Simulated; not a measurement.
# Sr4Mo2Fe2O12, PBE: a self-consistent calculation at fixed positions

Program: an electronic-structure code (development build), plane waves with its own PAW datasets. The cell is strained, with displaced atoms. It was generated, and needn't be a real material. It carries a charge of -1 e.

## Input

Lengths are in Å, energies in eV and positions fractional. Keys for the starting density, mixing and convergence are left out.

```yaml
crystal:
  lattice:
    - [-2.973313, 2.91681, 4.091296]
    - [5.802111, 0.030616, -0.123423]
    - [3.034545, 8.622117, -3.957717]
  atoms:
    - { symbol: Sr, position: [0.135283, 0.249983, 0.615516] }
    - { symbol: Sr, position: [0.636064, 0.253605, 0.110216] }
    - { symbol: Sr, position: [0.356656, 0.721157, 0.891247] }
    - { symbol: Sr, position: [0.831902, 0.736581, 0.378143] }
    - { symbol: Mo, position: [0.271674, 0.522165, 0.249796] }
    - { symbol: Mo, position: [0.742027, 0.429769, 0.773765] }
    - { symbol: Fe, position: [0.948313, 0.986247, 0.028828] }
    - { symbol: Fe, position: [0.499287, 0.011162, 0.491758] }
    - { symbol: O, position: [0.38041, 0.217907, 0.889003] }
    - { symbol: O, position: [0.891724, 0.251769, 0.358906] }
    - { symbol: O, position: [0.155083, 0.811098, 0.609439] }
    - { symbol: O, position: [0.618337, 0.742625, 0.131455] }
    - { symbol: O, position: [0.136444, 0.258727, 0.105014] }
    - { symbol: O, position: [0.629579, 0.301943, 0.602497] }
    - { symbol: O, position: [0.117173, 0.734717, 0.129685] }
    - { symbol: O, position: [0.606463, 0.683801, 0.633536] }
    - { symbol: O, position: [0.379807, 0.78439, 0.383128] }
    - { symbol: O, position: [0.86786, 0.739786, 0.878705] }
    - { symbol: O, position: [0.352225, 0.229989, 0.387021] }
    - { symbol: O, position: [0.90591, 0.284629, 0.883698] }
kpoints:
  mp_grid: { grid: [4, 4, 2], shift: [0.5, 0.0, 0.0] }
magnetization:
  spin_polarized: false
scf:
  occupations: { method: fermi_dirac }
  lower_state_search: "off"
hamiltonian:
  pseudopotentials: { kind: paw }
  xc: pbe
total_charge: -1
basis:
  ecutwfc: 420
```

## Result

- Free energy: -39857.1287 eV per cell, -1992.8564 eV per atom (its zero depends on the PAW datasets)
- Energy extrapolated to zero smearing: -39856.9292 eV per cell
- Valence electrons: 173
- k-points at the start of the run: 16
- Spin: not polarised

Electrons near each atom are the smooth valence density's integral over a sphere (radii in Å: Sr 1.40, Mo 1.40, Fe 1.40, O 0.95). The spheres may overlap, only waves up to 11 Å⁻¹ are summed, and the values aren't ionic charges.

| Atom | Electrons |
|---|---|
| Sr 1 | 8.01 |
| Sr 2 | 8.05 |
| Sr 3 | 8.05 |
| Sr 4 | 8.05 |
| Mo 5 | 13.16 |
| Mo 6 | 13.37 |
| Fe 7 | 16.70 |
| Fe 8 | 16.40 |
| O 9 | 5.66 |
| O 10 | 5.67 |
| O 11 | 5.62 |
| O 12 | 5.84 |
| O 13 | 5.70 |
| O 14 | 5.64 |
| O 15 | 5.65 |
| O 16 | 5.59 |
| O 17 | 5.66 |
| O 18 | 5.59 |
| O 19 | 5.66 |
| O 20 | 5.84 |

Long-wave Fourier components of the smooth valence density, as the integral over the cell of the density times exp(-iG·r), in electrons:

| h k l | d, Å | Re | Im |
|---|---|---|---|
| 0 0 1 | 9.248 | 2.35 | -5.11 |
| 1 -1 0 | 4.979 | -1.45 | -0.02 |
| 0 1 1 | 4.907 | 3.00 | -3.51 |
| 1 0 0 | 4.878 | -3.68 | 2.36 |
| 1 -1 -1 | 4.791 | -2.02 | 8.42 |
| 1 0 1 | 4.729 | 10.3 | 5.07 |
| 0 0 2 | 4.624 | 14.2 | -0.24 |
| 0 1 0 | 4.598 | 3.77 | -3.13 |
| 0 1 2 | 4.112 | 40.4 | -4.31 |
| 1 -1 1 | 4.066 | 39.2 | 2.79 |
| 1 0 -1 | 3.993 | 39.6 | 7.03 |
| 1 -1 -2 | 3.775 | 0.19 | 7.87 |
| 1 0 2 | 3.759 | -3.16 | -3.32 |
| 0 1 -1 | 3.616 | -8.25 | 5.16 |

This state isn't known to be the ground state. Spin polarisation was switched off, and a magnetic state may lie much lower.
